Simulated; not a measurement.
# Ni2SnY, PBE: a self-consistent calculation at fixed positions

Program: an electronic-structure code (development build), plane waves with its own PAW datasets. The cell is a known structure type with other elements put in, then strained and with its atoms displaced. It was generated, and needn't be a real material.

## Input

Lengths are in Å, energies in eV and positions fractional. Keys for the starting density, mixing and convergence are left out.

```yaml
crystal:
  lattice:
    - [0.014955, 3.288713, 3.268948]
    - [3.279048, 0.006998, 3.276905]
    - [3.28604, 3.303662, 6.0e-06]
  atoms:
    - { symbol: Ni, position: [0.270813, 0.23265, 0.253173] }
    - { symbol: Ni, position: [0.760245, 0.750776, 0.753254] }
    - { symbol: Sn, position: [0.012546, 0.011906, 0.957427] }
    - { symbol: "Y", position: [0.499193, 0.491883, 0.480363] }
kpoints:
  mp_grid: { grid: [5, 5, 5], shift: [0.0, 0.0, 0.5] }
magnetization:
  spin_polarized: false
scf:
  occupations: { method: fermi_dirac }
  lower_state_search: "off"
hamiltonian:
  pseudopotentials: { kind: paw }
  xc: pbe
basis:
  ecutwfc: 420
```

## Result

- Free energy: -21554.1113 eV per cell, -5388.5278 eV per atom (its zero depends on the PAW datasets)
- Energy extrapolated to zero smearing: -21554.0599 eV per cell
- Valence electrons: 61
- k-points at the start of the run: 63
- Spin: not polarised

Electrons near each atom are the smooth valence density's integral over a sphere (radii in Å: Ni 1.38, Sn 1.40, Y 1.40). The spheres may overlap, only waves up to 11 Å⁻¹ are summed, and the values aren't ionic charges.

| Atom | Electrons |
|---|---|
| Ni 1 | 17.52 |
| Ni 2 | 17.51 |
| Sn 3 | 12.36 |
| Y 4 | 9.04 |

Long-wave Fourier components of the smooth valence density, as its integral over the cell times exp(-iG·r), in electrons:

| h k l | d, Å | Re | Im |
|---|---|---|---|
| 1 1 1 | 3.796 | 2.38 | -0.05 |
| 0 0 1 | 3.796 | 2.76 | 1.74 |
| 0 1 0 | 3.785 | 4.75 | -0.98 |
| 1 0 0 | 3.773 | 2.03 | -0.71 |
| 1 0 1 | 3.293 | -13.8 | 5.78 |
| 0 1 1 | 3.275 | -14.0 | 1.80 |
| 1 1 0 | 3.273 | -13.9 | 0.28 |
| 1 1 2 | 2.330 | 32.8 | 1.39 |
| 0 1 -1 | 2.324 | 33.0 | -0.66 |
| 2 1 1 | 2.318 | 33.0 | -2.94 |
| 1 2 1 | 2.318 | 33.2 | 0.75 |
| 1 -1 0 | 2.314 | 33.0 | -3.68 |
| 1 0 -1 | 2.312 | 32.8 | -4.35 |
| 1 0 2 | 1.988 | 2.60 | 1.49 |

This state isn't known to be the ground state.
